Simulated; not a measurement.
# Si4Ir4Pr2, PBE: a self-consistent calculation at fixed positions

Program: an electronic-structure code (development build), plane waves with its own PAW datasets. The cell is a known structure type with other elements put in, then strained and with its atoms displaced. It was generated, and needn't be a real material.

## Input

Lengths are in Å, energies in eV and positions fractional. Keys for the starting density, mixing and convergence are left out.

```yaml
crystal:
  lattice:
    - [-0.017867, 5.239421, 3.294285]
    - [-0.018404, -5.186605, 3.211093]
    - [6.035634, -0.026097, -3.28579]
  atoms:
    - { symbol: Si, position: [0.321057, 0.686421, 0.002086] }
    - { symbol: Si, position: [0.681607, 0.324796, 0.998695] }
    - { symbol: Si, position: [0.421375, 0.561804, 0.495686] }
    - { symbol: Si, position: [0.082239, 0.941737, 0.504477] }
    - { symbol: Ir, position: [0.375405, 0.384164, 0.747505] }
    - { symbol: Ir, position: [0.620299, 0.616381, 0.248132] }
    - { symbol: Ir, position: [0.361824, 0.878169, 0.752075] }
    - { symbol: Ir, position: [0.112787, 0.62118, 0.247041] }
    - { symbol: Pr, position: [0.999942, 0.002646, 0.003966] }
    - { symbol: Pr, position: [0.753452, 0.259113, 0.509609] }
kpoints:
  mp_grid: { grid: [4, 4, 3], shift: [0.5, 0.0, 0.0] }
magnetization:
  spin_polarized: false
scf:
  occupations: { method: fermi_dirac }
  lower_state_search: "off"
hamiltonian:
  pseudopotentials: { kind: paw }
  xc: pbe
basis:
  ecutwfc: 420
```

## Result

- Free energy: -64160.5680 eV per cell, -6416.0568 eV per atom (its zero depends on the PAW datasets)
- Energy extrapolated to zero smearing: -64160.0016 eV per cell
- Valence electrons: 110
- k-points at the start of the run: 24
- Spin: not polarised

Electrons near each atom are the smooth valence density's integral over a sphere (radii in Å: Si 1.40, Ir 1.40, Pr 1.40). The spheres may overlap, only waves up to 11 Å⁻¹ are summed, and the values aren't ionic charges.

| Atom | Electrons |
|---|---|
| Si 1 | 3.87 |
| Si 2 | 4.02 |
| Si 3 | 3.88 |
| Si 4 | 3.97 |
| Ir 5 | 16.25 |
| Ir 6 | 16.14 |
| Ir 7 | 16.22 |
| Ir 8 | 16.20 |
| Pr 9 | 10.29 |
| Pr 10 | 10.29 |

Long-wave Fourier components of the smooth valence density, as its integral over the cell times exp(-iG·r), in electrons:

| h k l | d, Å | Re | Im |
|---|---|---|---|
| 0 0 1 | 6.017 | 0.43 | 0.34 |
| 1 -1 0 | 5.213 | 0.04 | -2.06 |
| 1 0 -1 | 5.064 | -13.4 | 12.7 |
| 1 0 0 | 5.029 | -11.2 | -13.2 |
| 0 1 -1 | 5.004 | -11.5 | -12.1 |
| 0 1 0 | 4.969 | -14.2 | 11.8 |
| 1 -1 1 | 3.940 | 9.60 | -0.34 |
| 1 -1 -1 | 3.939 | 10.1 | 0.91 |
| 1 0 -2 | 3.267 | 19.0 | 21.0 |
| 1 1 -1 | 3.252 | 0.02 | -1.62 |
| 0 1 -2 | 3.251 | 21.5 | -20.7 |
| 1 0 1 | 3.239 | 20.8 | -19.9 |
| 0 1 1 | 3.222 | 20.0 | 20.9 |
| 0 0 2 | 3.009 | -24.3 | -1.68 |

This state isn't known to be the ground state.
